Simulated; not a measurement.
# NdAs, HSE06: a self-consistent calculation at fixed positions

Program: an electronic-structure code (development build), plane waves with its own PAW datasets. The cell is a known structure type with other elements put in, at an estimated volume. It was generated, and needn't be a real material.

## Input

Lengths are in Å, energies in eV and positions fractional. Keys for the starting density, mixing and convergence are left out.

```yaml
crystal:
  lattice:
    - [0.0, 3.016704, 3.016704]
    - [3.016704, 0.0, 3.016704]
    - [3.016704, 3.016704, 0.0]
  atoms:
    - { symbol: Nd, position: [0.0, 0.0, 0.0] }
    - { symbol: As, position: [0.5, 0.5, 0.5] }
kpoints:
  mp_grid: { grid: [3, 3, 3], shift: [0, 0, 0] }
magnetization:
  spin_polarized: false
scf:
  occupations: { method: fermi_dirac }
hamiltonian:
  pseudopotentials: { kind: paw }
  xc: hse06
basis:
  ecutwfc: 420
```

## Result

The hybrid ran on the mesh above. Its free energy and density were then corrected to a 5×5×5 mesh, by adding the change that a PBE run showed between the two meshes.

- Free energy: -12190.6571 eV per cell, -6095.3285 eV per atom (its zero depends on the PAW datasets)
- Valence electrons: 29
- Spin: not polarised

Electrons near each atom are the smooth valence density's integral over a sphere (radii in Å: Nd 1.40, As 1.40). The spheres may overlap, only waves up to 11 Å⁻¹ are summed, and the values aren't ionic charges.

| Atom | Electrons |
|---|---|
| Nd 1 | 11.41 |
| As 2 | 14.23 |

Long-wave Fourier components of the smooth valence density, as its integral over the cell times exp(-iG·r), in electrons:

| h k l | d, Å | Re | Im |
|---|---|---|---|
| 0 0 1 | 3.483 | -3.46 | 0.00 |
| 0 1 0 | 3.483 | -3.44 | 0.00 |
| 1 0 0 | 3.483 | -3.44 | 0.00 |
| 1 1 1 | 3.483 | -3.44 | 0.00 |
| 0 1 1 | 3.017 | 16.7 | 0.00 |
| 1 0 1 | 3.017 | 16.7 | 0.00 |
| 1 1 0 | 3.017 | 16.7 | 0.00 |
| 0 1 -1 | 2.133 | 11.3 | 0.00 |
| 1 0 -1 | 2.133 | 11.3 | 0.00 |
| 1 1 2 | 2.133 | 11.3 | 0.00 |
| 1 2 1 | 2.133 | 11.3 | 0.00 |
| 1 -1 0 | 2.133 | 11.3 | 0.00 |
| 2 1 1 | 2.133 | 11.3 | 0.00 |
| 0 1 2 | 1.819 | -3.94 | 0.00 |

A later search on this cell and these settings reached a state 163 meV per atom lower, so the state above isn't the ground state.
